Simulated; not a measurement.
# Pt2Si2Ho, r2SCANh: a self-consistent calculation at fixed positions

Program: an electronic-structure code (development build), plane waves with its own PAW datasets. The cell is a known structure type with other elements put in, at an estimated volume. It was generated, and needn't be a real material.

## Input

Lengths are in Å, energies in eV and positions fractional. Keys for the starting density, mixing and convergence are left out.

```yaml
crystal:
  lattice:
    - [0.0, 4.17625738, 0.0]
    - [4.17625738, 0.0, 0.0]
    - [2.08812919, 2.08812919, -5.03058358]
  atoms:
    - { symbol: Pt, position: [0.75, 0.25, 0.5] }
    - { symbol: Pt, position: [0.25, 0.75, 0.5] }
    - { symbol: Si, position: [0.3887, 0.3887, 0.2226] }
    - { symbol: Si, position: [0.6113, 0.6113, 0.7774] }
    - { symbol: Ho, position: [0.0, 0.0, 0.0], spin: 4.0 }
kpoints:
  mp_grid: { grid: [3, 3, 2], shift: [0, 0, 0] }
magnetization:
  spin_polarized: true
scf:
  occupations: { method: methfessel_paxton, width: 0.0299 }
hamiltonian:
  pseudopotentials: { kind: paw }
  xc: r2scanh
basis:
  ecutwfc: 500
```

## Result

The hybrid ran on the mesh above. Its free energy and density were then corrected to a 5×5×4 mesh, by adding the change that an r2SCAN run showed between the two meshes.

- Free energy: -37684.6337 eV per cell, -7536.9267 eV per atom (its zero depends on the PAW datasets)
- Valence electrons: 65
- Spin: collinear
- Total spin moment of the cell: about 3.9 μB

Electrons near each atom are the smooth valence density's integral over a sphere (radii in Å: Pt 1.40, Si 1.40, Ho 1.40). The spheres may overlap, only waves up to 11 Å⁻¹ are summed, and the values aren't ionic charges. The spin moments are the program's own, from other spheres that don't overlap.

| Atom | Electrons | Spin moment, μB |
|---|---|---|
| Pt 1 | 17.17 | 0.20 |
| Pt 2 | 17.17 | 0.20 |
| Si 3 | 3.76 | 0.01 |
| Si 4 | 3.76 | 0.01 |
| Ho 5 | 18.67 | 4.08 |

Long-wave Fourier components of the smooth valence density, as its integral over the cell times exp(-iG·r), in electrons:

| h k l | d, Å | Re | Im |
|---|---|---|---|
| 0 0 1 | 5.031 | -11.6 | 0.00 |
| 0 1 0 | 3.857 | 12.7 | 0.00 |
| 0 1 1 | 3.857 | 12.7 | 0.00 |
| 1 0 0 | 3.857 | 12.7 | 0.00 |
| 1 0 1 | 3.857 | 12.7 | 0.00 |
| 1 -1 0 | 2.953 | -6.28 | 0.00 |
| 1 1 1 | 2.953 | -6.29 | 0.00 |
| 0 1 2 | 2.615 | 12.6 | 0.00 |
| 1 0 2 | 2.615 | 12.6 | 0.00 |
| 0 1 -1 | 2.615 | 12.6 | 0.00 |
| 1 0 -1 | 2.615 | 12.6 | 0.00 |
| 1 -1 1 | 2.547 | 30.2 | 0.00 |
| 1 -1 -1 | 2.547 | 30.3 | 0.00 |
| 1 1 0 | 2.547 | 30.3 | 0.00 |

This state isn't known to be the ground state. A hybrid can settle in a wrong state on a partly filled d or f shell, so these values are doubtful.
